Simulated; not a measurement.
# Ru4Nd2, PBE: a self-consistent calculation at fixed positions

Program: an electronic-structure code (development build), plane waves with its own PAW datasets. The cell is a known structure type with other elements put in, then strained and with its atoms displaced. It was generated, and needn't be a real material.

## Input

Lengths are in Å, energies in eV and positions fractional. Keys for the starting density, mixing and convergence are left out.

```yaml
crystal:
  lattice:
    - [-0.003702, 3.813873, 3.840765]
    - [3.819586, 0.015882, 3.821181]
    - [3.833238, 3.807941, 0.00223]
  atoms:
    - { symbol: Ru, position: [0.630116, 0.630056, 0.615981] }
    - { symbol: Ru, position: [0.132965, 0.621724, 0.621214] }
    - { symbol: Ru, position: [0.616656, 0.635067, 0.127488] }
    - { symbol: Ru, position: [0.610561, 0.115571, 0.648464] }
    - { symbol: Nd, position: [0.995349, 0.000692, 0.00118] }
    - { symbol: Nd, position: [0.245137, 0.253014, 0.246216] }
kpoints:
  mp_grid: { grid: [4, 4, 4], shift: [0.0, 0.5, 0.0] }
magnetization:
  spin_polarized: false
scf:
  occupations: { method: fermi_dirac }
  lower_state_search: "off"
hamiltonian:
  pseudopotentials: { kind: paw }
  xc: pbe
basis:
  ecutwfc: 420
```

## Result

- Free energy: -38175.2866 eV per cell, -6362.5478 eV per atom (its zero depends on the PAW datasets)
- Energy extrapolated to zero smearing: -38174.7824 eV per cell
- Valence electrons: 92
- k-points at the start of the run: 32
- Spin: not polarised

Electrons near each atom are the smooth valence density's integral over a sphere (radii in Å: Ru 1.40, Nd 1.40). The spheres may overlap, only waves up to 11 Å⁻¹ are summed, and the values aren't ionic charges.

| Atom | Electrons |
|---|---|
| Ru 1 | 15.17 |
| Ru 2 | 15.17 |
| Ru 3 | 15.19 |
| Ru 4 | 15.19 |
| Nd 5 | 11.65 |
| Nd 6 | 11.66 |

Long-wave Fourier components of the smooth valence density, as its integral over the cell times exp(-iG·r), in electrons:

| h k l | d, Å | Re | Im |
|---|---|---|---|
| 1 0 0 | 4.423 | -9.29 | 7.00 |
| 1 1 1 | 4.417 | -8.72 | -7.82 |
| 0 0 1 | 4.413 | -7.39 | 8.46 |
| 0 1 0 | 4.392 | -7.17 | 9.31 |
| 1 1 0 | 3.830 | -2.27 | 0.00 |
| 0 1 1 | 3.828 | 2.75 | -0.21 |
| 1 0 1 | 3.803 | -0.48 | -0.27 |
| 1 0 -1 | 2.714 | 11.0 | 1.59 |
| 2 1 1 | 2.706 | 11.1 | 2.52 |
| 1 1 2 | 2.701 | 11.0 | -0.77 |
| 1 2 1 | 2.701 | 11.1 | -0.69 |
| 1 -1 0 | 2.694 | 11.0 | 1.82 |
| 0 1 -1 | 2.691 | 11.2 | -2.39 |
| 2 1 0 | 2.314 | 16.3 | 12.9 |

This state isn't known to be the ground state.
